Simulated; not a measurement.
# Sn2SNi3, r2SCAN: a self-consistent calculation at fixed positions

Program: an electronic-structure code (development build), plane waves with its own PAW datasets. The cell is a crystal's, with a point defect. It was generated, and needn't be a real material.

## Input

Lengths are in Å, energies in eV and positions fractional. Keys for the starting density, mixing and convergence are left out.

```yaml
crystal:
  lattice:
    - [2.724928, 1.446135, 4.293619]
    - [-2.765203, 1.572764, 4.273226]
    - [0.089526, -3.109845, 4.316035]
  atoms:
    - { symbol: Sn, position: [0.529077, 0.492886, 0.529736] }
    - { symbol: S, position: [0.250649, 0.209263, 0.207396] }
    - { symbol: Ni, position: [0.491951, 0.500756, 0.002552] }
    - { symbol: Ni, position: [0.99845, 0.520629, 0.492226] }
    - { symbol: Ni, position: [0.46462, 0.005412, 0.516118] }
    - { symbol: Sn, position: [0.984645, 0.003552, 0.998781] }
kpoints:
  mp_grid: { grid: [4, 4, 4], shift: [0.0, 0.0, 0.0] }
magnetization:
  spin_polarized: false
scf:
  occupations: { method: fermi_dirac }
  lower_state_search: "off"
hamiltonian:
  pseudopotentials: { kind: paw }
  xc: r2scan
basis:
  ecutwfc: 500
```

## Result

- Free energy: -30518.9250 eV per cell, -5086.4875 eV per atom (its zero depends on the PAW datasets)
- Energy extrapolated to zero smearing: -30518.8719 eV per cell
- Valence electrons: 88
- k-points at the start of the run: 36
- Spin: not polarised

Electrons near each atom are the smooth valence density's integral over a sphere (radii in Å: Sn 1.40, S 1.32, Ni 1.38). The spheres may overlap, only waves up to 11 Å⁻¹ are summed, and the values aren't ionic charges.

| Atom | Electrons |
|---|---|
| Sn 1 | 12.33 |
| S 2 | 5.79 |
| Ni 3 | 18.05 |
| Ni 4 | 17.78 |
| Ni 5 | 17.98 |
| Sn 6 | 12.21 |

Long-wave Fourier components of the smooth valence density, as its integral over the cell times exp(-iG·r), in electrons:

| h k l | d, Å | Re | Im |
|---|---|---|---|
| 0 1 0 | 4.491 | -14.6 | -3.09 |
| 0 0 1 | 4.364 | -14.3 | -1.27 |
| 1 0 0 | 4.349 | -15.1 | -5.20 |
| 1 1 1 | 4.294 | 45.1 | 8.31 |
| 1 0 1 | 3.882 | 0.14 | -3.14 |
| 0 1 1 | 3.757 | 1.15 | -2.21 |
| 1 1 0 | 3.727 | 1.02 | -1.89 |
| 1 -1 0 | 2.743 | 4.33 | -5.82 |
| 0 1 -1 | 2.739 | 3.69 | -1.88 |
| 1 2 1 | 2.660 | 3.14 | 2.68 |
| 1 1 2 | 2.658 | 2.24 | -0.82 |
| 2 1 1 | 2.641 | 3.09 | -6.95 |
| 1 0 -1 | 2.632 | 2.91 | 3.81 |
| 1 -1 1 | 2.373 | 35.8 | 6.48 |

This state isn't known to be the ground state.
